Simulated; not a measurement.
# Ru4S8, a composed functional: a self-consistent calculation at fixed positions

Program: an electronic-structure code (development build), plane waves with its own PAW datasets. The cell is disordered. It was generated, and needn't be a real material.

## Input

Lengths are in Å, energies in eV and positions fractional. Keys for the starting density, mixing and convergence are left out.

```yaml
crystal:
  lattice:
    - [4.135108, 0.542119, 0.538808]
    - [-0.330503, 5.873791, 0.523207]
    - [-0.289964, -0.818806, 7.900229]
  atoms:
    - { symbol: Ru, position: [0.651555, 0.155248, 0.610094] }
    - { symbol: Ru, position: [0.093137, 0.705378, 0.938161] }
    - { symbol: Ru, position: [0.537245, 0.973596, 0.085364] }
    - { symbol: Ru, position: [0.669295, 0.633257, 0.681068] }
    - { symbol: S, position: [0.485306, 0.608113, 0.259897] }
    - { symbol: S, position: [0.239093, 0.078043, 0.384922] }
    - { symbol: S, position: [0.166333, 0.261296, 0.825819] }
    - { symbol: S, position: [0.09084, 0.46669, 0.444334] }
    - { symbol: S, position: [0.642953, 0.357985, 0.938016] }
    - { symbol: S, position: [0.18026, 0.353803, 0.122952] }
    - { symbol: S, position: [0.751473, 0.250375, 0.296066] }
    - { symbol: S, position: [0.167935, 0.905818, 0.649654] }
kpoints:
  mp_grid: { grid: [4, 3, 3], shift: [0.5, 0.0, 0.5] }
magnetization:
  spin_polarized: false
scf:
  occupations: { method: fermi_dirac }
  lower_state_search: "off"
hamiltonian:
  pseudopotentials: { kind: paw }
  xc: { exchange: r2scan, correlation: pbe }
basis:
  ecutwfc: 500
```

## Result

- Free energy: -30792.6184 eV per cell, -2566.0515 eV per atom (its zero depends on the PAW datasets)
- Energy extrapolated to zero smearing: -30792.4193 eV per cell
- Valence electrons: 112
- k-points at the start of the run: 18
- Spin: not polarised

Electrons near each atom are the smooth valence density's integral over a sphere (radii in Å: Ru 1.40, S 1.32). The spheres may overlap, only waves up to 11 Å⁻¹ are summed, and the values aren't ionic charges.

| Atom | Electrons |
|---|---|
| Ru 1 | 14.93 |
| Ru 2 | 14.82 |
| Ru 3 | 14.87 |
| Ru 4 | 14.80 |
| S 5 | 5.32 |
| S 6 | 5.43 |
| S 7 | 5.41 |
| S 8 | 5.37 |
| S 9 | 5.49 |
| S 10 | 5.57 |
| S 11 | 5.57 |
| S 12 | 5.40 |

Long-wave Fourier components of the smooth valence density, as its integral over the cell times exp(-iG·r), in electrons:

| h k l | d, Å | Re | Im |
|---|---|---|---|
| 0 0 1 | 7.922 | 6.00 | 12.5 |
| 0 1 0 | 5.884 | 1.89 | -0.06 |
| 0 1 -1 | 4.767 | 8.23 | 17.6 |
| 0 1 1 | 4.681 | -7.09 | 6.51 |
| 1 0 0 | 4.177 | -11.8 | 7.11 |
| 0 0 2 | 3.961 | 4.65 | -15.8 |
| 1 0 1 | 3.822 | -6.44 | -7.54 |
| 1 0 -1 | 3.579 | 11.9 | -13.8 |
| 1 1 0 | 3.553 | -5.78 | 5.34 |
| 0 1 -2 | 3.315 | 8.65 | 13.9 |
| 1 1 1 | 3.312 | -8.15 | 13.3 |
| 1 -1 0 | 3.276 | -16.1 | -5.24 |
| 0 1 2 | 3.257 | 4.95 | -12.2 |
| 1 1 -1 | 3.176 | -5.70 | 2.82 |

This state isn't known to be the ground state.
